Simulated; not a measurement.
# BeLu, PBE: a self-consistent calculation at fixed positions

Program: an electronic-structure code (development build), plane waves with its own PAW datasets. The cell is a known structure type with other elements put in, then strained and with its atoms displaced. It was generated, and needn't be a real material.

## Input

Lengths are in Å, energies in eV and positions fractional. Keys for the starting density, mixing and convergence are left out.

```yaml
crystal:
  lattice:
    - [-0.005592, 2.463534, 2.4598]
    - [2.437161, -0.029909, 2.484117]
    - [2.419279, 2.46997, -0.012027]
  atoms:
    - { symbol: Be, position: [0.537705, 0.498256, 0.487473] }
    - { symbol: Lu, position: [0.040563, 0.942624, 0.019537] }
kpoints:
  mp_grid: { grid: [6, 6, 6], shift: [0.5, 0.0, 0.5] }
magnetization:
  spin_polarized: false
scf:
  occupations: { method: fermi_dirac }
  lower_state_search: "off"
hamiltonian:
  pseudopotentials: { kind: paw }
  xc: pbe
basis:
  ecutwfc: 420
```

## Result

- Free energy: -14823.1260 eV per cell, -7411.5630 eV per atom (its zero depends on the PAW datasets)
- Energy extrapolated to zero smearing: -14823.0946 eV per cell
- Valence electrons: 27
- k-points at the start of the run: 108
- Spin: not polarised

Electrons near each atom are the smooth valence density's integral over a sphere (radii in Å: Be 1.31, Lu 1.40). The spheres may overlap, only waves up to 11 Å⁻¹ are summed, and the values aren't ionic charges.

| Atom | Electrons |
|---|---|
| Be 1 | 2.27 |
| Lu 2 | 23.25 |

Long-wave Fourier components of the smooth valence density, as its integral over the cell times exp(-iG·r), in electrons:

| h k l | d, Å | Re | Im |
|---|---|---|---|
| 0 1 0 | 2.872 | 15.1 | 5.92 |
| 0 0 1 | 2.844 | 16.0 | -2.09 |
| 1 0 0 | 2.835 | 15.6 | -4.07 |
| 1 1 1 | 2.826 | 16.1 | -0.20 |
| 1 0 1 | 2.481 | 14.3 | -5.59 |
| 1 1 0 | 2.478 | 15.3 | 1.49 |
| 0 1 1 | 2.431 | 14.7 | 3.51 |
| 0 1 -1 | 1.766 | 9.61 | 5.08 |
| 1 -1 0 | 1.745 | 8.73 | -6.19 |
| 2 1 1 | 1.741 | 10.3 | -2.86 |
| 1 2 1 | 1.740 | 10.0 | 3.62 |
| 1 0 -1 | 1.731 | 10.5 | -1.39 |
| 1 1 2 | 1.728 | 10.5 | -1.48 |
| 1 -1 1 | 1.504 | 6.44 | -5.81 |

This state isn't known to be the ground state.
